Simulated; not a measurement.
# GaTiFe2, a composed functional: a self-consistent calculation at fixed positions

Program: an electronic-structure code (development build), plane waves with its own PAW datasets. The cell matches entry 1524873 of the Crystallography Open Database, at 1.003 times its volume per atom.

## Input

Lengths are in Å, energies in eV and positions fractional. Keys for the starting density, mixing and convergence are left out.

```yaml
crystal:
  lattice:
    - [0.0, 2.929777, 2.929777]
    - [2.929777, 0.0, 2.929777]
    - [2.929777, 2.929777, 0.0]
  atoms:
    - { symbol: Ga, position: [0.0, 0.0, 0.0] }
    - { symbol: Ti, position: [0.5, 0.5, 0.5] }
    - { symbol: Fe, position: [0.25, 0.25, 0.25] }
    - { symbol: Fe, position: [0.75, 0.75, 0.75] }
kpoints:
  mp_grid: { grid: [5, 5, 5], shift: [0.0, 0.0, 0.0] }
magnetization:
  spin_polarized: false
scf:
  occupations: { method: fermi_dirac }
  lower_state_search: "off"
hamiltonian:
  pseudopotentials: { kind: paw }
  xc: { exchange: rpbe, correlation: pbe }
basis:
  ecutwfc: 420
```

## Result

- Free energy: -15264.4379 eV per cell, -3816.1095 eV per atom (its zero depends on the PAW datasets)
- Energy extrapolated to zero smearing: -15264.3610 eV per cell
- Valence electrons: 57
- k-points at the start of the run: 10
- Spin: not polarised

Electrons near each atom are the smooth valence density's integral over a sphere (radii in Å: Ga 1.40, Ti 1.40, Fe 1.40). The spheres may overlap, only waves up to 11 Å⁻¹ are summed, and the values aren't ionic charges.

| Atom | Electrons |
|---|---|
| Ga 1 | 12.57 |
| Ti 2 | 11.36 |
| Fe 3 | 16.08 |
| Fe 4 | 16.08 |

Long-wave Fourier components of the smooth valence density, as the integral over the cell of the density times exp(-iG·r), in electrons:

| h k l | d, Å | Re | Im |
|---|---|---|---|
| 0 0 1 | 3.383 | 1.68 | 0.00 |
| 0 1 0 | 3.383 | 1.68 | 0.00 |
| 1 0 0 | 3.383 | 1.68 | 0.00 |
| 1 1 1 | 3.383 | 1.68 | 0.00 |
| 0 1 1 | 2.930 | -6.49 | 0.00 |
| 1 0 1 | 2.930 | -6.49 | 0.00 |
| 1 1 0 | 2.930 | -6.49 | 0.00 |
| 0 1 -1 | 2.072 | 29.4 | 0.00 |
| 1 0 -1 | 2.072 | 29.4 | 0.00 |
| 1 1 2 | 2.072 | 29.4 | 0.00 |
| 1 2 1 | 2.072 | 29.4 | 0.00 |
| 1 -1 0 | 2.072 | 29.4 | 0.00 |
| 2 1 1 | 2.072 | 29.4 | 0.00 |
| 0 1 2 | 1.767 | 2.23 | 0.00 |

This state isn't known to be the ground state. Spin polarisation was switched off, and a magnetic state may lie much lower.
